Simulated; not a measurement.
# Sn2O4F, r2SCAN: a self-consistent calculation at fixed positions

Program: an electronic-structure code (development build), plane waves with its own PAW datasets. The cell is a crystal's, with a point defect. It was generated, and needn't be a real material.

## Input

Lengths are in Å, energies in eV and positions fractional. Keys for the starting density, mixing and convergence are left out.

```yaml
crystal:
  lattice:
    - [4.973747, -0.098989, -0.061384]
    - [-0.098989, 5.059334, 0.075853]
    - [-0.041314, 0.051052, 3.197108]
  atoms:
    - { symbol: Sn, position: [0.002623, 0.999669, 0.002398] }
    - { symbol: Sn, position: [0.504975, 0.496529, 0.504706] }
    - { symbol: O, position: [0.300887, 0.301109, 0.99897] }
    - { symbol: O, position: [0.195173, 0.805294, 0.489918] }
    - { symbol: O, position: [0.691034, 0.695383, 0.987097] }
    - { symbol: O, position: [0.807242, 0.188616, 0.491172] }
    - { symbol: F, position: [0.01708, 0.501626, 0.050536] }
kpoints:
  mp_grid: { grid: [4, 4, 6], shift: [0.0, 0.5, 0.5] }
magnetization:
  spin_polarized: false
scf:
  occupations: { method: fermi_dirac }
  lower_state_search: "off"
hamiltonian:
  pseudopotentials: { kind: paw }
  xc: r2scan
basis:
  ecutwfc: 500
```

## Result

- Free energy: -15156.1296 eV per cell, -2165.1614 eV per atom (its zero depends on the PAW datasets)
- Energy extrapolated to zero smearing: -15156.0666 eV per cell
- Valence electrons: 59
- k-points at the start of the run: 48
- Spin: not polarised

Electrons near each atom are the smooth valence density's integral over a sphere (radii in Å: Sn 1.40, O 0.95, F 0.96). The spheres may overlap, only waves up to 11 Å⁻¹ are summed, and the values aren't ionic charges.

| Atom | Electrons |
|---|---|
| Sn 1 | 12.42 |
| Sn 2 | 12.32 |
| O 3 | 5.71 |
| O 4 | 5.70 |
| O 5 | 5.72 |
| O 6 | 5.71 |
| F 7 | 6.68 |

Long-wave Fourier components of the smooth valence density, as its integral over the cell times exp(-iG·r), in electrons:

| h k l | d, Å | Re | Im |
|---|---|---|---|
| 0 1 0 | 5.055 | -5.97 | -0.07 |
| 1 0 0 | 4.970 | 6.50 | -0.63 |
| 1 -1 0 | 3.615 | 14.6 | 0.24 |
| 1 1 0 | 3.477 | 14.3 | 0.27 |
| 0 0 1 | 3.195 | 5.16 | -1.75 |
| 0 1 1 | 2.739 | 3.95 | 1.12 |
| 1 0 -1 | 2.718 | 14.3 | 1.29 |
| 0 1 -1 | 2.665 | 4.29 | -0.79 |
| 1 0 1 | 2.658 | 13.1 | -3.06 |
| 0 2 0 | 2.527 | 6.78 | -0.14 |
| 2 0 0 | 2.485 | 6.62 | -1.90 |
| 1 -1 -1 | 2.442 | 8.82 | -1.64 |
| 1 1 1 | 2.357 | -17.1 | 0.99 |
| 1 -1 1 | 2.349 | 8.67 | 2.77 |

This state isn't known to be the ground state.
